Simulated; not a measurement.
# EuF3Rb, PBE +U with spin-orbit coupling: a self-consistent calculation at fixed positions

Program: an electronic-structure code (development build), plane waves with its own PAW datasets. The cell is a known structure type with other elements put in, at an estimated volume. It was generated, and needn't be a real material.

## Input

Lengths are in Å, energies in eV and positions fractional. Keys for the starting density, mixing and convergence are left out.

```yaml
crystal:
  lattice:
    - [4.99849203, 0.0, 0.0]
    - [0.0, 4.99849203, 0.0]
    - [0.0, 0.0, 4.99849203]
  atoms:
    - { symbol: Eu, position: [0.0, 0.0, 0.0] }
    - { symbol: F, position: [0.5, 0.0, 0.0] }
    - { symbol: F, position: [0.0, 0.5, 0.0] }
    - { symbol: F, position: [0.0, 0.0, 0.5] }
    - { symbol: Rb, position: [0.5, 0.5, 0.5] }
kpoints:
  mp_grid: { grid: [4, 4, 4], shift: [0.5, 0.5, 0.5] }
magnetization:
  noncollinear: true
  spin_orbit: true
scf:
  occupations: { method: fermi_dirac, width: 0.0537 }
hamiltonian:
  pseudopotentials: { kind: paw_fr }
  xc: pbe
  hubbard:
    projectors: all-electron-ortho-atomic
    sites: [{ species: Eu, l: f, u: 7.23, j: 0.52 }]
basis:
  ecutwfc: 420
```

## Result

- Free energy: -14470.8471 eV per cell, -2894.1694 eV per atom (its zero depends on the PAW datasets)
- Energy extrapolated to zero smearing: -14470.8049 eV per cell
- Valence electrons: 47
- k-points at the start of the run: 32 (the crystal's symmetry wasn't imposed)
- Spin: spinor wavefunctions, with every site's spin moment under 0.01 μB

Electrons near each atom are the smooth valence density's integral over a sphere (radii in Å: Eu 1.40, F 0.96, Rb 1.40). The spheres may overlap, only waves up to 11 Å⁻¹ are summed, and the values aren't ionic charges.

| Atom | Electrons |
|---|---|
| Eu 1 | 14.52 |
| F 2 | 6.66 |
| F 3 | 6.66 |
| F 4 | 6.66 |
| Rb 5 | 7.43 |

Eigenvalues of the Hubbard occupation matrices (spin and orbital together):

- Eu 1 4f: 0.00 0.00 0.00 0.00 0.01 0.01 0.24 0.24 1.00 1.00 1.00 1.00 1.00 1.00

Long-wave Fourier components of the smooth valence density, as its integral over the cell times exp(-iG·r), in electrons:

| h k l | d, Å | Re | Im |
|---|---|---|---|
| 0 0 1 | 4.998 | 13.2 | 0.00 |
| 0 1 0 | 4.998 | 13.2 | 0.00 |
| 1 0 0 | 4.998 | 13.2 | 0.00 |
| 0 1 1 | 3.534 | 9.90 | 0.00 |
| 0 1 -1 | 3.534 | 9.89 | 0.00 |
| 1 0 1 | 3.534 | 9.89 | 0.00 |
| 1 0 -1 | 3.534 | 9.89 | 0.00 |
| 1 1 0 | 3.534 | 9.89 | 0.00 |
| 1 -1 0 | 3.534 | 9.89 | 0.00 |
| 1 1 1 | 2.886 | -10.8 | 0.00 |
| 1 1 -1 | 2.886 | -10.9 | 0.00 |
| 1 -1 1 | 2.886 | -10.9 | 0.00 |
| 1 -1 -1 | 2.886 | -10.8 | 0.00 |
| 0 0 2 | 2.499 | 26.0 | 0.00 |

A later search on this cell and these settings reached a lower state, so the state above isn't the ground state.
